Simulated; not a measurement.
# Cd4F6K4, PBE: a self-consistent calculation at fixed positions

Program: an electronic-structure code (development build), plane waves with its own PAW datasets. The cell is a known structure type with other elements put in, at an estimated volume. It was generated, and needn't be a real material.

## Input

Lengths are in Å, energies in eV and positions fractional. Keys for the starting density, mixing and convergence are left out.

```yaml
crystal:
  lattice:
    - [6.495666, 0.0, 0.0]
    - [0.0, 6.805418, 0.0]
    - [-2.922503, 0.0, 5.992027]
  atoms:
    - { symbol: Cd, position: [0.33, 0.1243, 0.0676] }
    - { symbol: Cd, position: [0.67, 0.6243, 0.4324] }
    - { symbol: Cd, position: [0.67, 0.8757, 0.9324] }
    - { symbol: Cd, position: [0.33, 0.3757, 0.5676] }
    - { symbol: F, position: [0.3984, 0.3856, 0.2673] }
    - { symbol: F, position: [0.6016, 0.8856, 0.2327] }
    - { symbol: F, position: [0.6016, 0.6144, 0.7327] }
    - { symbol: F, position: [0.3984, 0.1144, 0.7673] }
    - { symbol: K, position: [0.1809, 0.8502, 0.4224] }
    - { symbol: K, position: [0.8191, 0.3502, 0.0776] }
    - { symbol: K, position: [0.8191, 0.1498, 0.5776] }
    - { symbol: K, position: [0.1809, 0.6498, 0.9224] }
    - { symbol: F, position: [0.0, 0.0, 0.0] }
    - { symbol: F, position: [0.0, 0.5, 0.5] }
kpoints:
  mp_grid: { grid: [3, 3, 3], shift: [0.0, 0.0, 0.5] }
magnetization:
  spin_polarized: false
scf:
  occupations: { method: fermi_dirac, width: 0.0269 }
  lower_state_search: "off"
hamiltonian:
  pseudopotentials: { kind: paw }
  xc: pbe
basis:
  ecutwfc: 420
```

## Result

- Free energy: -44020.3435 eV per cell, -3144.3102 eV per atom (its zero depends on the PAW datasets)
- Energy extrapolated to zero smearing: -44020.3407 eV per cell
- Valence electrons: 158
- k-points at the start of the run: 10
- Spin: not polarised

Electrons near each atom are the smooth valence density's integral over a sphere (radii in Å: Cd 1.40, F 0.96, K 1.40). The spheres may overlap, only waves up to 11 Å⁻¹ are summed, and the values aren't ionic charges.

| Atom | Electrons |
|---|---|
| Cd 1 | 18.87 |
| Cd 2 | 18.87 |
| Cd 3 | 18.87 |
| Cd 4 | 18.87 |
| F 5 | 6.71 |
| F 6 | 6.71 |
| F 7 | 6.71 |
| F 8 | 6.71 |
| K 9 | 7.87 |
| K 10 | 7.87 |
| K 11 | 7.87 |
| K 12 | 7.87 |
| F 13 | 6.72 |
| F 14 | 6.72 |

Long-wave Fourier components of the smooth valence density, as its integral over the cell times exp(-iG·r), in electrons:

| h k l | d, Å | Re | Im |
|---|---|---|---|
| 1 0 0 | 5.838 | -29.8 | 0.00 |
| 0 1 1 | 4.497 | 43.6 | 0.00 |
| 0 1 -1 | 4.497 | 43.6 | 0.00 |
| 1 1 0 | 4.431 | -31.2 | 0.00 |
| 1 -1 0 | 4.431 | 31.2 | 0.00 |
| 1 1 -1 | 4.314 | -2.94 | 0.00 |
| 1 -1 -1 | 4.314 | -2.94 | 0.00 |
| 0 2 0 | 3.403 | 8.31 | 0.00 |
| 1 0 -2 | 3.322 | 34.7 | 0.00 |
| 1 1 1 | 3.103 | -21.3 | 0.00 |
| 1 -1 1 | 3.103 | -21.3 | 0.00 |
| 0 0 2 | 2.996 | 36.5 | 0.00 |
| 1 1 -2 | 2.985 | -10.7 | 0.00 |
| 1 -1 -2 | 2.985 | 10.7 | 0.00 |

This state isn't known to be the ground state.
